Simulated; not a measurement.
# PbPd3, PBE: a self-consistent calculation at fixed positions

Program: an electronic-structure code (development build), plane waves with its own PAW datasets. The cell is strained, with displaced atoms. It was generated, and needn't be a real material.

## Input

Lengths are in Å, energies in eV and positions fractional. Keys for the starting density, mixing and convergence are left out.

```yaml
crystal:
  lattice:
    - [3.995438, -0.04559, 0.101264]
    - [-0.04559, 4.201142, 0.034486]
    - [0.101264, 0.034486, 4.237526]
  atoms:
    - { symbol: Pb, position: [0.032962, 0.997381, 0.014893] }
    - { symbol: Pd, position: [0.978284, 0.524717, 0.507844] }
    - { symbol: Pd, position: [0.484998, 0.993474, 0.485558] }
    - { symbol: Pd, position: [0.479627, 0.510706, 0.990076] }
kpoints:
  mp_grid: { grid: [5, 4, 4], shift: [0.5, 0.0, 0.0] }
magnetization:
  spin_polarized: false
scf:
  occupations: { method: fermi_dirac }
  lower_state_search: "off"
hamiltonian:
  pseudopotentials: { kind: paw }
  xc: pbe
basis:
  ecutwfc: 420
```

## Result

- Free energy: -32825.8654 eV per cell, -8206.4664 eV per atom (its zero depends on the PAW datasets)
- Energy extrapolated to zero smearing: -32825.8455 eV per cell
- Valence electrons: 68
- k-points at the start of the run: 42
- Spin: not polarised

Electrons near each atom are the smooth valence density's integral over a sphere (radii in Å: Pb 1.40, Pd 1.40). The spheres may overlap, only waves up to 11 Å⁻¹ are summed, and the values aren't ionic charges.

| Atom | Electrons |
|---|---|
| Pb 1 | 12.11 |
| Pd 2 | 17.23 |
| Pd 3 | 17.27 |
| Pd 4 | 17.27 |

Long-wave Fourier components of the smooth valence density, as the integral over the cell of the density times exp(-iG·r), in electrons:

| h k l | d, Å | Re | Im |
|---|---|---|---|
| 0 0 1 | 4.233 | -4.49 | -0.63 |
| 0 1 0 | 4.200 | -4.30 | 3.93 |
| 1 0 0 | 3.991 | -4.62 | -3.17 |
| 0 1 1 | 3.007 | -4.36 | -4.44 |
| 1 0 1 | 2.978 | -4.44 | -3.25 |
| 0 1 -1 | 2.956 | -4.17 | 1.64 |
| 1 -1 0 | 2.927 | -4.04 | -3.28 |
| 1 1 0 | 2.861 | -4.15 | -1.95 |
| 1 0 -1 | 2.835 | -3.93 | -3.55 |
| 1 -1 1 | 2.435 | 33.5 | 4.33 |
| 1 1 1 | 2.424 | 33.7 | 1.05 |
| 1 -1 -1 | 2.381 | 32.9 | 3.30 |
| 1 1 -1 | 2.320 | 32.5 | 0.14 |
| 0 0 2 | 2.117 | 28.5 | 0.80 |

This state isn't known to be the ground state.
